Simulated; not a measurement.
# As4B2Rb6, PBE: a self-consistent calculation at fixed positions

Program: an electronic-structure code (development build), plane waves with its own PAW datasets. The cell is strained, with displaced atoms. It was generated, and needn't be a real material.

## Input

Lengths are in Å, energies in eV and positions fractional. Keys for the starting density, mixing and convergence are left out.

```yaml
crystal:
  lattice:
    - [4.850644, 4.63466, -0.025987]
    - [4.843702, -4.627477, 0.047684]
    - [3.422573, 0.072797, -8.826589]
  atoms:
    - { symbol: As, position: [0.100604, 0.663949, 0.636438] }
    - { symbol: As, position: [0.342828, 0.898511, 0.859098] }
    - { symbol: As, position: [0.902728, 0.344076, 0.354491] }
    - { symbol: As, position: [0.654407, 0.09226, 0.141581] }
    - { symbol: B, position: [0.215838, 0.785658, 0.749556] }
    - { symbol: B, position: [0.778019, 0.219961, 0.247942] }
    - { symbol: Rb, position: [0.150933, 0.844884, 0.252392] }
    - { symbol: Rb, position: [0.841747, 0.148003, 0.74714] }
    - { symbol: Rb, position: [0.350572, 0.237317, 0.516869] }
    - { symbol: Rb, position: [0.767088, 0.649061, 0.984267] }
    - { symbol: Rb, position: [0.650058, 0.774715, 0.483792] }
    - { symbol: Rb, position: [0.238073, 0.347047, 0.019192] }
kpoints:
  mp_grid: { grid: [3, 3, 2], shift: [0.0, 0.0, 0.0] }
magnetization:
  spin_polarized: false
scf:
  occupations: { method: fermi_dirac }
  lower_state_search: "off"
hamiltonian:
  pseudopotentials: { kind: paw }
  xc: pbe
basis:
  ecutwfc: 420
```

## Result

- Free energy: -39344.0617 eV per cell, -3278.6718 eV per atom (its zero depends on the PAW datasets)
- Energy extrapolated to zero smearing: -39344.0616 eV per cell
- Valence electrons: 120
- k-points at the start of the run: 10
- Spin: not polarised

Electrons near each atom are the smooth valence density's integral over a sphere (radii in Å: As 1.40, B 1.15, Rb 1.40). The spheres may overlap, only waves up to 11 Å⁻¹ are summed, and the values aren't ionic charges.

| Atom | Electrons |
|---|---|
| As 1 | 14.32 |
| As 2 | 14.34 |
| As 3 | 14.32 |
| As 4 | 14.31 |
| B 5 | 3.11 |
| B 6 | 3.08 |
| Rb 7 | 7.47 |
| Rb 8 | 7.47 |
| Rb 9 | 7.47 |
| Rb 10 | 7.48 |
| Rb 11 | 7.48 |
| Rb 12 | 7.48 |

Long-wave Fourier components of the smooth valence density, as the integral over the cell of the density times exp(-iG·r), in electrons:

| h k l | d, Å | Re | Im |
|---|---|---|---|
| 0 0 1 | 8.833 | -0.28 | -0.70 |
| 0 1 0 | 6.486 | 10.7 | 1.04 |
| 1 0 0 | 6.457 | 9.07 | -0.17 |
| 1 0 1 | 6.040 | 8.58 | -0.17 |
| 0 1 1 | 5.978 | -9.72 | 0.32 |
| 1 1 1 | 4.784 | -0.79 | 0.56 |
| 0 1 -1 | 4.704 | 34.8 | -0.97 |
| 1 0 -1 | 4.653 | -35.1 | 0.83 |
| 1 -1 0 | 4.631 | -36.8 | 0.03 |
| 1 1 0 | 4.523 | -3.00 | 0.98 |
| 0 0 2 | 4.417 | -2.63 | -0.66 |
| 1 0 2 | 4.208 | -12.3 | -0.82 |
| 0 1 2 | 4.159 | -12.4 | 0.23 |
| 1 -1 1 | 4.128 | 6.34 | 0.50 |

This state isn't known to be the ground state.
